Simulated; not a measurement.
# Ge2O8Mo4, r2SCAN: a self-consistent calculation at fixed positions

Program: an electronic-structure code (development build), plane waves with its own PAW datasets. The cell is a known structure type with other elements put in, at an estimated volume. It was generated, and needn't be a real material.

## Input

Lengths are in Å, energies in eV and positions fractional. Keys for the starting density, mixing and convergence are left out.

```yaml
crystal:
  lattice:
    - [0.0, 4.323672, 4.323672]
    - [4.323672, 0.0, 4.323672]
    - [4.323672, 4.323672, 0.0]
  atoms:
    - { symbol: Ge, position: [0.0, 0.0, 0.0] }
    - { symbol: Ge, position: [0.25, 0.25, 0.25] }
    - { symbol: O, position: [0.375, 0.375, 0.375] }
    - { symbol: O, position: [0.375, 0.875, 0.875] }
    - { symbol: O, position: [0.375, 0.375, 0.875] }
    - { symbol: O, position: [0.875, 0.375, 0.875] }
    - { symbol: O, position: [0.875, 0.375, 0.375] }
    - { symbol: O, position: [0.875, 0.875, 0.875] }
    - { symbol: O, position: [0.375, 0.875, 0.375] }
    - { symbol: O, position: [0.875, 0.875, 0.375] }
    - { symbol: Mo, position: [0.625, 0.625, 0.625] }
    - { symbol: Mo, position: [0.125, 0.625, 0.625] }
    - { symbol: Mo, position: [0.625, 0.625, 0.125] }
    - { symbol: Mo, position: [0.625, 0.125, 0.625] }
kpoints:
  mp_grid: { grid: [4, 4, 4], shift: [0.0, 0.0, 0.0] }
magnetization:
  spin_polarized: false
scf:
  occupations: { method: methfessel_paxton, width: 0.0342 }
  lower_state_search: "off"
hamiltonian:
  pseudopotentials: { kind: paw }
  xc: r2scan
basis:
  ecutwfc: 500
```

## Result

- Free energy: -33020.9804 eV per cell, -2358.6415 eV per atom (its zero depends on the PAW datasets)
- Energy extrapolated to zero smearing: -33020.9806 eV per cell
- Valence electrons: 132
- k-points at the start of the run: 8
- Spin: not polarised

Electrons near each atom are the smooth valence density's integral over a sphere (radii in Å: Ge 1.40, O 0.95, Mo 1.40). The spheres may overlap, only waves up to 11 Å⁻¹ are summed, and the values aren't ionic charges.

| Atom | Electrons |
|---|---|
| Ge 1 | 13.96 |
| Ge 2 | 13.96 |
| O 3 | 5.78 |
| O 4 | 5.78 |
| O 5 | 5.78 |
| O 6 | 5.78 |
| O 7 | 5.78 |
| O 8 | 5.78 |
| O 9 | 5.78 |
| O 10 | 5.78 |
| Mo 11 | 12.77 |
| Mo 12 | 12.77 |
| Mo 13 | 12.77 |
| Mo 14 | 12.77 |

Long-wave Fourier components of the smooth valence density, as its integral over the cell times exp(-iG·r), in electrons:

| h k l | d, Å | Re | Im |
|---|---|---|---|
| 0 0 1 | 4.992 | -3.80 | 3.80 |
| 0 1 0 | 4.992 | -3.80 | 3.80 |
| 1 0 0 | 4.992 | -3.80 | 3.80 |
| 1 1 1 | 4.992 | -3.80 | -3.80 |
| 0 1 -1 | 3.057 | 19.3 | 0.00 |
| 1 0 -1 | 3.057 | 19.3 | 0.00 |
| 1 1 2 | 3.057 | 19.3 | 0.00 |
| 1 2 1 | 3.057 | 19.3 | 0.00 |
| 1 -1 0 | 3.057 | 19.3 | 0.00 |
| 2 1 1 | 3.057 | 19.3 | 0.00 |
| 0 1 2 | 2.607 | 18.1 | 18.1 |
| 0 2 1 | 2.607 | 18.1 | 18.1 |
| 1 0 2 | 2.607 | 18.1 | 18.1 |
| 1 1 -1 | 2.607 | 18.1 | -18.1 |

This state isn't known to be the ground state.
